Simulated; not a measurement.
# ReO6Ba2Ca, a composed functional: a self-consistent calculation at fixed positions

Program: an electronic-structure code (development build), plane waves with its own PAW datasets. The cell is strained, with displaced atoms. It was generated, and needn't be a real material.

## Input

Lengths are in Å, energies in eV and positions fractional. Keys for the starting density, mixing and convergence are left out.

```yaml
crystal:
  lattice:
    - [-0.134684, 4.170861, 4.303467]
    - [4.208773, -0.004563, 4.173346]
    - [4.340405, 4.172372, -0.136196]
  atoms:
    - { symbol: Re, position: [0.003679, 0.995889, 0.005875] }
    - { symbol: O, position: [0.763734, 0.228551, 0.235092] }
    - { symbol: O, position: [0.229096, 0.778332, 0.230687] }
    - { symbol: O, position: [0.233274, 0.778172, 0.762732] }
    - { symbol: O, position: [0.760063, 0.221001, 0.771235] }
    - { symbol: O, position: [0.229095, 0.238, 0.784552] }
    - { symbol: O, position: [0.774312, 0.754053, 0.2403] }
    - { symbol: Ba, position: [0.231714, 0.256305, 0.25293] }
    - { symbol: Ba, position: [0.748883, 0.745375, 0.747671] }
    - { symbol: Ca, position: [0.507798, 0.509135, 0.485846] }
kpoints:
  mp_grid: { grid: [4, 4, 4], shift: [0.0, 0.0, 0.5] }
magnetization:
  spin_polarized: false
scf:
  occupations: { method: methfessel_paxton, width: 0.0121 }
  lower_state_search: "off"
hamiltonian:
  pseudopotentials: { kind: paw }
  xc: { exchange: { b88: 0.35, rpw86: 0.65 }, correlation: pbe }
basis:
  ecutwfc: 420
```

## Result

- Free energy: -28188.8740 eV per cell, -2818.8874 eV per atom (its zero depends on the PAW datasets)
- Energy extrapolated to zero smearing: -28188.8741 eV per cell
- Valence electrons: 81
- k-points at the start of the run: 32
- Spin: not polarised

Electrons near each atom are the smooth valence density's integral over a sphere (radii in Å: Re 1.40, O 0.95, Ba 1.40, Ca 1.40). The spheres may overlap, only waves up to 11 Å⁻¹ are summed, and the values aren't ionic charges.

| Atom | Electrons |
|---|---|
| Re 1 | 14.11 |
| O 2 | 5.66 |
| O 3 | 5.73 |
| O 4 | 5.65 |
| O 5 | 5.66 |
| O 6 | 5.64 |
| O 7 | 5.67 |
| Ba 8 | 7.33 |
| Ba 9 | 7.32 |
| Ca 10 | 8.79 |

Long-wave Fourier components of the smooth valence density, as the integral over the cell of the density times exp(-iG·r), in electrons:

| h k l | d, Å | Re | Im |
|---|---|---|---|
| 0 0 1 | 5.032 | 7.44 | -1.19 |
| 1 0 0 | 5.029 | 8.14 | 0.23 |
| 0 1 0 | 4.836 | 7.43 | 0.67 |
| 1 1 1 | 4.829 | 6.25 | -0.24 |
| 0 1 1 | 4.336 | 17.5 | -0.27 |
| 1 1 0 | 4.300 | 17.3 | -1.25 |
| 1 0 1 | 4.174 | 17.5 | -2.05 |
| 1 0 -1 | 3.152 | 12.8 | -0.49 |
| 1 -1 0 | 3.008 | 12.0 | -0.77 |
| 1 1 2 | 3.006 | 11.7 | -1.32 |
| 0 1 -1 | 2.997 | 11.9 | -1.60 |
| 2 1 1 | 2.993 | 11.6 | 0.07 |
| 1 2 1 | 2.963 | 11.5 | 0.70 |
| 1 -1 -1 | 2.648 | 1.68 | 0.34 |

This state isn't known to be the ground state.
